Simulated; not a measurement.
# Sb2Te2I, PBE: a self-consistent calculation at fixed positions

Program: an electronic-structure code (development build), plane waves with its own PAW datasets. The cell is a crystal's, with a point defect. It was generated, and needn't be a real material.

## Input

Lengths are in Å, energies in eV and positions fractional. Keys for the starting density, mixing and convergence are left out.

```yaml
crystal:
  lattice:
    - [7.261415, 0.02828, 0.015443]
    - [0.422748, 5.749991, 3.838012]
    - [-1.125907, -1.049921, 3.935958]
  atoms:
    - { symbol: Sb, position: [0.767881, 0.492958, 0.678943] }
    - { symbol: Sb, position: [0.247527, 0.46091, 0.36218] }
    - { symbol: Te, position: [0.045554, 0.255522, 0.930985] }
    - { symbol: Te, position: [0.883103, 0.740905, 0.08786] }
    - { symbol: I, position: [0.339872, 0.784537, 0.72795] }
kpoints:
  mp_grid: { grid: [3, 3, 5], shift: [0.0, 0.0, 0.5] }
magnetization:
  spin_polarized: false
scf:
  occupations: { method: fermi_dirac }
  lower_state_search: "off"
hamiltonian:
  pseudopotentials: { kind: paw }
  xc: pbe
basis:
  ecutwfc: 420
```

## Result

- Free energy: -34439.8232 eV per cell, -6887.9646 eV per atom (its zero depends on the PAW datasets)
- Energy extrapolated to zero smearing: -34439.7741 eV per cell
- Valence electrons: 79
- k-points at the start of the run: 23
- Spin: not polarised

Electrons near each atom are the smooth valence density's integral over a sphere (radii in Å: Sb 1.40, Te 1.40, I 1.40). The spheres may overlap, only waves up to 11 Å⁻¹ are summed, and the values aren't ionic charges.

| Atom | Electrons |
|---|---|
| Sb 1 | 13.35 |
| Sb 2 | 12.95 |
| Te 3 | 14.40 |
| Te 4 | 14.08 |
| I 5 | 15.06 |

Long-wave Fourier components of the smooth valence density, as its integral over the cell times exp(-iG·r), in electrons:

| h k l | d, Å | Re | Im |
|---|---|---|---|
| 1 0 0 | 6.916 | 17.7 | -7.42 |
| 0 1 0 | 6.540 | -23.8 | 10.9 |
| 1 1 0 | 5.170 | -7.36 | -13.5 |
| 1 -1 0 | 4.421 | -0.81 | 6.58 |
| 0 1 1 | 3.922 | 7.36 | 0.58 |
| 1 0 -1 | 3.899 | 19.4 | 12.7 |
| 0 0 1 | 3.856 | 6.80 | 12.4 |
| 1 -1 -1 | 3.769 | 5.26 | 16.6 |
| 2 0 0 | 3.458 | -14.2 | 16.8 |
| 2 1 0 | 3.275 | -8.09 | -9.41 |
| 0 2 0 | 3.270 | -12.0 | 9.38 |
| 1 2 0 | 3.152 | -2.03 | 3.03 |
| 1 1 1 | 3.140 | 21.9 | 7.66 |
| 2 0 -1 | 3.070 | 22.4 | 4.05 |

This state isn't known to be the ground state.
